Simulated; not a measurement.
# PtLa, PBE: a self-consistent calculation at fixed positions

Program: an electronic-structure code (development build), plane waves with its own PAW datasets. The cell is a known structure type with other elements put in, then strained and with its atoms displaced. It was generated, and needn't be a real material.

## Input

Lengths are in Å, energies in eV and positions fractional. Keys for the starting density, mixing and convergence are left out.

```yaml
crystal:
  lattice:
    - [3.53889, 0.012297, 0.020782]
    - [0.012297, 3.608948, 0.003421]
    - [0.020782, 0.003421, 3.558039]
  atoms:
    - { symbol: Pt, position: [0.980548, 0.066816, 0.011351] }
    - { symbol: La, position: [0.550734, 0.510772, 0.442724] }
kpoints:
  mp_grid: { grid: [5, 5, 5], shift: [0.0, 0.0, 0.0] }
magnetization:
  spin_polarized: false
scf:
  occupations: { method: tetrahedron }
  lower_state_search: "off"
hamiltonian:
  pseudopotentials: { kind: paw }
  xc: pbe
basis:
  ecutwfc: 420
```

## Result

- Free energy: -18774.8110 eV per cell, -9387.4055 eV per atom (its zero depends on the PAW datasets)
- Valence electrons: 29
- k-points at the start of the run: 63
- Spin: not polarised

Electrons near each atom are the smooth valence density's integral over a sphere (radii in Å: Pt 1.40, La 1.40). The spheres may overlap, only waves up to 11 Å⁻¹ are summed, and the values aren't ionic charges.

| Atom | Electrons |
|---|---|
| Pt 1 | 17.09 |
| La 2 | 8.42 |

Long-wave Fourier components of the smooth valence density, as its integral over the cell times exp(-iG·r), in electrons:

| h k l | d, Å | Re | Im |
|---|---|---|---|
| 0 1 0 | 3.609 | 6.27 | -4.84 |
| 0 0 1 | 3.558 | 7.65 | -2.77 |
| 1 0 0 | 3.539 | 7.50 | 3.19 |
| 0 1 1 | 2.536 | 10.7 | -3.48 |
| 1 1 0 | 2.535 | 11.3 | -3.74 |
| 0 1 -1 | 2.531 | 11.1 | -4.27 |
| 1 0 1 | 2.524 | 11.9 | 0.58 |
| 1 -1 0 | 2.518 | 10.4 | 3.97 |
| 1 0 -1 | 2.494 | 10.8 | 0.02 |
| 1 1 1 | 2.074 | 4.58 | -2.38 |
| 1 -1 1 | 2.062 | 4.29 | 2.84 |
| 1 1 -1 | 2.055 | 5.24 | -0.38 |
| 1 -1 -1 | 2.049 | 4.02 | 4.71 |
| 0 2 0 | 1.804 | 4.26 | -3.99 |

This state isn't known to be the ground state.
